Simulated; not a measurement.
# Cu4Si2Mg2S8, a composed functional: a self-consistent calculation at fixed positions

Program: an electronic-structure code (development build), plane waves with its own PAW datasets. The cell is strained, with displaced atoms. It was generated, and needn't be a real material.

## Input

Lengths are in Å, energies in eV and positions fractional. Keys for the starting density, mixing and convergence are left out.

```yaml
crystal:
  lattice:
    - [7.662526, 0.036053, -0.115634]
    - [0.030738, 6.638476, 0.063561]
    - [-0.094473, 0.060909, 6.266742]
  atoms:
    - { symbol: Cu, position: [0.25174, 0.177072, 0.483698] }
    - { symbol: Cu, position: [0.259549, 0.832488, 0.9803] }
    - { symbol: Cu, position: [0.739777, 0.181777, 0.501525] }
    - { symbol: Cu, position: [0.75215, 0.817424, 0.001935] }
    - { symbol: Si, position: [0.003698, 0.331561, 0.977516] }
    - { symbol: Si, position: [0.524295, 0.672309, 0.505431] }
    - { symbol: Mg, position: [0.007535, 0.683511, 0.52671] }
    - { symbol: Mg, position: [0.490258, 0.342319, 0.023705] }
    - { symbol: S, position: [0.223015, 0.134821, 0.097362] }
    - { symbol: S, position: [0.295278, 0.819809, 0.633844] }
    - { symbol: S, position: [0.774042, 0.125295, 0.116957] }
    - { symbol: S, position: [0.706052, 0.837372, 0.621233] }
    - { symbol: S, position: [0.00257, 0.310966, 0.662386] }
    - { symbol: S, position: [0.484905, 0.704581, 0.175335] }
    - { symbol: S, position: [0.972875, 0.608962, 0.121845] }
    - { symbol: S, position: [0.483036, 0.328866, 0.654879] }
kpoints:
  mp_grid: { grid: [3, 3, 3], shift: [0.5, 0.5, 0.0] }
magnetization:
  spin_polarized: false
scf:
  occupations: { method: fermi_dirac }
  lower_state_search: "off"
hamiltonian:
  pseudopotentials: { kind: paw }
  xc: { exchange: slater, correlation: pbe }
basis:
  ecutwfc: 420
```

## Result

- Free energy: -37892.7112 eV per cell, -2368.2945 eV per atom (its zero depends on the PAW datasets)
- Energy extrapolated to zero smearing: -37892.7110 eV per cell
- Valence electrons: 152
- k-points at the start of the run: 14
- Spin: not polarised

Electrons near each atom are the smooth valence density's integral over a sphere (radii in Å: Cu 1.40, Si 1.40, Mg 1.40, S 1.32). The spheres may overlap, only waves up to 11 Å⁻¹ are summed, and the values aren't ionic charges.

| Atom | Electrons |
|---|---|
| Cu 1 | 18.46 |
| Cu 2 | 18.82 |
| Cu 3 | 18.43 |
| Cu 4 | 18.71 |
| Si 5 | 4.01 |
| Si 6 | 4.14 |
| Mg 7 | 8.87 |
| Mg 8 | 9.02 |
| S 9 | 5.43 |
| S 10 | 5.45 |
| S 11 | 5.32 |
| S 12 | 5.59 |
| S 13 | 5.52 |
| S 14 | 5.48 |
| S 15 | 5.41 |
| S 16 | 5.30 |

Long-wave Fourier components of the smooth valence density, as its integral over the cell times exp(-iG·r), in electrons:

| h k l | d, Å | Re | Im |
|---|---|---|---|
| 1 0 0 | 7.660 | -3.48 | -0.81 |
| 0 1 0 | 6.637 | 22.1 | 0.60 |
| 0 0 1 | 6.264 | 1.28 | 2.40 |
| 1 1 0 | 5.040 | -3.25 | 4.89 |
| 1 -1 0 | 4.992 | -0.27 | -7.26 |
| 1 0 -1 | 4.923 | -8.89 | -1.41 |
| 1 0 1 | 4.778 | -5.66 | 0.85 |
| 0 1 1 | 4.601 | -1.93 | 39.5 |
| 0 1 -1 | 4.512 | 2.71 | 40.0 |
| 1 -1 -1 | 3.971 | 6.62 | 4.80 |
| 1 1 -1 | 3.937 | 3.90 | -5.22 |
| 1 1 1 | 3.917 | 3.22 | -0.88 |
| 1 -1 1 | 3.840 | 7.62 | -4.40 |
| 2 0 0 | 3.830 | -43.9 | 2.72 |

This state isn't known to be the ground state.
